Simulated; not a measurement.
# NaCaCo2Ge2H2, a composed functional: a self-consistent calculation at fixed positions

Program: an electronic-structure code (development build), plane waves with its own PAW datasets. The cell is a crystal's, with a point defect. It was generated, and needn't be a real material.

## Input

Lengths are in Å, energies in eV and positions fractional. Keys for the starting density, mixing and convergence are left out.

```yaml
crystal:
  lattice:
    - [3.94317, 0.002625, -0.003421]
    - [0.002625, 3.92527, -0.010178]
    - [-0.006636, -0.019748, 7.696892]
  atoms:
    - { symbol: Na, position: [0.270526, 0.274941, 0.176132] }
    - { symbol: Ca, position: [0.675964, 0.724398, 0.857544] }
    - { symbol: Co, position: [0.805534, 0.340809, 0.500435] }
    - { symbol: Co, position: [0.235417, 0.734761, 0.458307] }
    - { symbol: Ge, position: [0.166546, 0.259691, 0.628209] }
    - { symbol: Ge, position: [0.691107, 0.752986, 0.325112] }
    - { symbol: H, position: [0.772833, 0.237337, 0.994721] }
    - { symbol: H, position: [0.281162, 0.634623, 0.018191] }
kpoints:
  mp_grid: { grid: [5, 5, 3], shift: [0.5, 0.0, 0.5] }
magnetization:
  spin_polarized: false
scf:
  occupations: { method: fermi_dirac }
  lower_state_search: "off"
hamiltonian:
  pseudopotentials: { kind: paw }
  xc: { exchange: rpw86, correlation: vwn5 }
basis:
  ecutwfc: 420
```

## Result

- Free energy: -22483.3747 eV per cell, -2810.4218 eV per atom (its zero depends on the PAW datasets)
- Energy extrapolated to zero smearing: -22483.3115 eV per cell
- Valence electrons: 83
- k-points at the start of the run: 38
- Spin: not polarised

Electrons near each atom are the smooth valence density's integral over a sphere (radii in Å: Na 1.40, Ca 1.40, Co 1.39, Ge 1.40, H 0.66). The spheres may overlap, only waves up to 11 Å⁻¹ are summed, and the values aren't ionic charges.

| Atom | Electrons |
|---|---|
| Na 1 | 8.45 |
| Ca 2 | 8.50 |
| Co 3 | 17.91 |
| Co 4 | 17.20 |
| Ge 5 | 14.46 |
| Ge 6 | 13.51 |
| H 7 | 0.69 |
| H 8 | 0.72 |

Long-wave Fourier components of the smooth valence density, as its integral over the cell times exp(-iG·r), in electrons:

| h k l | d, Å | Re | Im |
|---|---|---|---|
| 0 0 1 | 7.697 | -35.4 | -7.06 |
| 1 0 0 | 3.943 | 3.68 | -1.26 |
| 0 1 0 | 3.925 | -12.4 | 1.39 |
| 0 0 2 | 3.848 | 15.5 | 5.47 |
| 1 0 -1 | 3.512 | -10.9 | -2.96 |
| 1 0 1 | 3.507 | -9.20 | 8.04 |
| 0 1 -1 | 3.504 | -2.15 | 1.49 |
| 0 1 1 | 3.490 | 16.8 | 1.33 |
| 1 1 0 | 2.784 | -6.64 | -15.8 |
| 1 -1 0 | 2.780 | 2.39 | 8.70 |
| 1 0 -2 | 2.756 | 26.7 | 7.41 |
| 0 1 -2 | 2.755 | 25.4 | -2.57 |
| 1 0 2 | 2.752 | -10.8 | -9.37 |
| 0 1 2 | 2.741 | -40.0 | -2.06 |

This state isn't known to be the ground state.
